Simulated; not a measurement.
# Bi2Rh2O8, PBE: a self-consistent calculation at fixed positions

Program: an electronic-structure code (development build), plane waves with its own PAW datasets. The cell is a known structure type with other elements put in, then strained and with its atoms displaced. It was generated, and needn't be a real material.

## Input

Lengths are in Å, energies in eV and positions fractional. Keys for the starting density, mixing and convergence are left out.

```yaml
crystal:
  lattice:
    - [-0.013216, 6.140985, 0.140483]
    - [5.834714, -3.082978, -0.006053]
    - [2.023907, -0.115046, -4.769989]
  atoms:
    - { symbol: Bi, position: [0.509723, 0.500152, 0.015347] }
    - { symbol: Bi, position: [0.995832, 0.486456, 0.513189] }
    - { symbol: Rh, position: [0.189535, 0.006457, 0.728813] }
    - { symbol: Rh, position: [0.848602, 0.023788, 0.245622] }
    - { symbol: O, position: [0.181602, 0.173191, 0.975691] }
    - { symbol: O, position: [0.990057, 0.800784, 0.534413] }
    - { symbol: O, position: [0.807766, 0.82638, 0.029862] }
    - { symbol: O, position: [0.059192, 0.226921, 0.460892] }
    - { symbol: O, position: [0.490224, 0.232176, 0.516463] }
    - { symbol: O, position: [0.224397, 0.743741, 0.986495] }
    - { symbol: O, position: [0.488969, 0.750747, 0.47789] }
    - { symbol: O, position: [0.751058, 0.237752, 0.019632] }
kpoints:
  mp_grid: { grid: [4, 4, 4], shift: [0.5, 0.5, 0.5] }
magnetization:
  spin_polarized: false
scf:
  occupations: { method: fermi_dirac }
  lower_state_search: "off"
hamiltonian:
  pseudopotentials: { kind: paw }
  xc: pbe
basis:
  ecutwfc: 420
```

## Result

- Free energy: -42124.4790 eV per cell, -3510.3732 eV per atom (its zero depends on the PAW datasets)
- Energy extrapolated to zero smearing: -42124.3297 eV per cell
- Valence electrons: 112
- k-points at the start of the run: 32
- Spin: not polarised

Electrons near each atom are the smooth valence density's integral over a sphere (radii in Å: Bi 1.40, Rh 1.40, O 0.95). The spheres may overlap, only waves up to 11 Å⁻¹ are summed, and the values aren't ionic charges.

| Atom | Electrons |
|---|---|
| Bi 1 | 12.57 |
| Bi 2 | 12.67 |
| Rh 3 | 17.02 |
| Rh 4 | 16.74 |
| O 5 | 5.62 |
| O 6 | 5.68 |
| O 7 | 5.65 |
| O 8 | 5.72 |
| O 9 | 5.58 |
| O 10 | 5.52 |
| O 11 | 5.41 |
| O 12 | 5.58 |

Long-wave Fourier components of the smooth valence density, as its integral over the cell times exp(-iG·r), in electrons:

| h k l | d, Å | Re | Im |
|---|---|---|---|
| 0 1 0 | 5.390 | 13.6 | -3.75 |
| 1 0 0 | 5.364 | 18.2 | -2.79 |
| 1 -1 0 | 5.301 | 16.2 | -0.41 |
| 0 0 1 | 4.788 | -1.31 | -1.04 |
| 0 1 1 | 4.539 | -1.33 | 1.28 |
| 1 -1 -1 | 4.038 | -10.7 | 3.66 |
| 1 0 1 | 3.871 | 9.09 | 3.65 |
| 1 0 -1 | 3.334 | -34.1 | 4.75 |
| 1 -1 1 | 3.209 | 35.4 | -1.17 |
| 1 -2 -1 | 3.139 | -34.2 | 1.25 |
| 1 1 0 | 3.119 | 13.8 | -2.93 |
| 1 -2 0 | 3.082 | 13.6 | -0.36 |
| 1 1 1 | 3.082 | 34.8 | -1.98 |
| 2 -1 0 | 3.068 | -21.2 | 1.87 |

This state isn't known to be the ground state.
